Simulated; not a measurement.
# LaCsNb2O7, PBE: a self-consistent calculation at fixed positions

Program: an electronic-structure code (development build), plane waves with its own PAW datasets. The cell is strained, with displaced atoms. It was generated, and needn't be a real material.

## Input

Lengths are in Å, energies in eV and positions fractional. Keys for the starting density, mixing and convergence are left out.

```yaml
crystal:
  lattice:
    - [3.926102, -0.006102, -0.026318]
    - [-0.006102, 3.913749, -0.006448]
    - [-0.075157, -0.018412, 11.175397]
  atoms:
    - { symbol: La, position: [0.952596, 0.996234, 0.002084] }
    - { symbol: Cs, position: [0.991923, 0.992047, 0.50617] }
    - { symbol: Nb, position: [0.496762, 0.494202, 0.209064] }
    - { symbol: Nb, position: [0.523063, 0.537571, 0.802099] }
    - { symbol: O, position: [0.011278, 0.515568, 0.165073] }
    - { symbol: O, position: [0.483009, 0.991017, 0.170083] }
    - { symbol: O, position: [0.991499, 0.501214, 0.840059] }
    - { symbol: O, position: [0.479232, 0.020137, 0.832396] }
    - { symbol: O, position: [0.459051, 0.517793, 0.367122] }
    - { symbol: O, position: [0.479971, 0.489966, 0.640224] }
    - { symbol: O, position: [0.537675, 0.470526, 0.00221] }
kpoints:
  mp_grid: { grid: [5, 5, 2], shift: [0.0, 0.5, 0.0] }
magnetization:
  spin_polarized: false
scf:
  occupations: { method: fermi_dirac }
  lower_state_search: "off"
hamiltonian:
  pseudopotentials: { kind: paw }
  xc: pbe
basis:
  ecutwfc: 420
```

## Result

- Free energy: -25010.9422 eV per cell, -2273.7220 eV per atom (its zero depends on the PAW datasets)
- Energy extrapolated to zero smearing: -25010.9422 eV per cell
- Valence electrons: 88
- k-points at the start of the run: 26
- Spin: not polarised

Electrons near each atom are the smooth valence density's integral over a sphere (radii in Å: La 1.40, Cs 1.40, Nb 1.40, O 0.95). The spheres may overlap, only waves up to 11 Å⁻¹ are summed, and the values aren't ionic charges.

| Atom | Electrons |
|---|---|
| La 1 | 8.14 |
| Cs 2 | 6.70 |
| Nb 3 | 12.17 |
| Nb 4 | 12.23 |
| O 5 | 5.76 |
| O 6 | 5.77 |
| O 7 | 5.79 |
| O 8 | 5.78 |
| O 9 | 5.71 |
| O 10 | 5.67 |
| O 11 | 5.69 |

Long-wave Fourier components of the smooth valence density, as the integral over the cell of the density times exp(-iG·r), in electrons:

| h k l | d, Å | Re | Im |
|---|---|---|---|
| 0 0 1 | 11.175 | 19.0 | -0.09 |
| 0 0 2 | 5.587 | -9.83 | 0.64 |
| 1 0 0 | 3.926 | -21.8 | 0.93 |
| 0 1 0 | 3.914 | -21.7 | 1.51 |
| 0 0 3 | 3.725 | -17.6 | 1.50 |
| 1 0 -1 | 3.720 | 0.41 | 3.50 |
| 0 1 -1 | 3.698 | -1.94 | -0.90 |
| 0 1 1 | 3.690 | -2.36 | -0.22 |
| 1 0 1 | 3.688 | -3.90 | 3.69 |
| 1 0 -2 | 3.233 | 17.4 | 3.77 |
| 0 1 -2 | 3.211 | 16.4 | -0.68 |
| 0 1 2 | 3.200 | 14.6 | -2.87 |
| 1 0 2 | 3.192 | 16.2 | 1.94 |
| 0 0 4 | 2.794 | -2.01 | -0.27 |

This state isn't known to be the ground state.
